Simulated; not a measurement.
# Eu2N2Cl2C, PBE: a self-consistent calculation at fixed positions

Program: an electronic-structure code (development build), plane waves with its own PAW datasets. The cell is strained, with displaced atoms. It was generated, and needn't be a real material.

## Input

Lengths are in Å, energies in eV and positions fractional. Keys for the starting density, mixing and convergence are left out.

```yaml
crystal:
  lattice:
    - [-0.008039, 4.137046, -0.138613]
    - [5.221607, -2.077665, -0.063997]
    - [1.288817, 0.232461, -7.205254]
  atoms:
    - { symbol: Eu, position: [0.319992, 0.638963, 0.268698] }
    - { symbol: Eu, position: [0.689071, 0.365455, 0.729381] }
    - { symbol: "N", position: [0.120296, 0.234109, 0.554072] }
    - { symbol: "N", position: [0.891866, 0.774386, 0.447177] }
    - { symbol: Cl, position: [0.370081, 0.737111, 0.851763] }
    - { symbol: Cl, position: [0.627594, 0.256232, 0.152433] }
    - { symbol: C, position: [0.995637, 0.00124, 0.496025] }
kpoints:
  mp_grid: { grid: [5, 4, 3], shift: [0.0, 0.5, 0.5] }
magnetization:
  spin_polarized: false
scf:
  occupations: { method: fermi_dirac }
  lower_state_search: "off"
hamiltonian:
  pseudopotentials: { kind: paw }
  xc: pbe
basis:
  ecutwfc: 420
```

## Result

- Free energy: -20706.4474 eV per cell, -2958.0639 eV per atom (its zero depends on the PAW datasets)
- Energy extrapolated to zero smearing: -20705.5306 eV per cell
- Valence electrons: 62
- k-points at the start of the run: 30
- Spin: not polarised

Electrons near each atom are the smooth valence density's integral over a sphere (radii in Å: Eu 1.40, N 1.02, Cl 1.28, C 1.06). The spheres may overlap, only waves up to 11 Å⁻¹ are summed, and the values aren't ionic charges.

| Atom | Electrons |
|---|---|
| Eu 1 | 14.72 |
| Eu 2 | 14.72 |
| N 3 | 5.04 |
| N 4 | 5.15 |
| Cl 5 | 6.22 |
| Cl 6 | 6.22 |
| C 7 | 4.56 |

Long-wave Fourier components of the smooth valence density, as its integral over the cell times exp(-iG·r), in electrons:

| h k l | d, Å | Re | Im |
|---|---|---|---|
| 0 0 1 | 7.158 | -8.86 | -0.17 |
| 0 1 0 | 5.112 | -14.0 | 0.15 |
| 0 1 1 | 4.624 | 11.2 | -0.33 |
| 1 -1 0 | 3.851 | -7.74 | 0.27 |
| 0 1 -1 | 3.812 | -14.5 | 0.73 |
| 1 0 0 | 3.808 | -6.92 | 0.05 |
| 0 0 2 | 3.579 | -15.7 | -0.11 |
| 1 0 1 | 3.570 | -23.9 | 0.46 |
| 1 -1 -1 | 3.412 | -22.6 | 0.37 |
| 1 -1 1 | 3.372 | 2.73 | 0.02 |
| 0 1 2 | 3.256 | 0.29 | 0.24 |
| 1 0 -1 | 3.187 | 3.06 | -0.62 |
| 1 0 2 | 2.806 | 20.1 | -0.19 |
| 0 1 -2 | 2.688 | 26.4 | -0.28 |

This state isn't known to be the ground state.
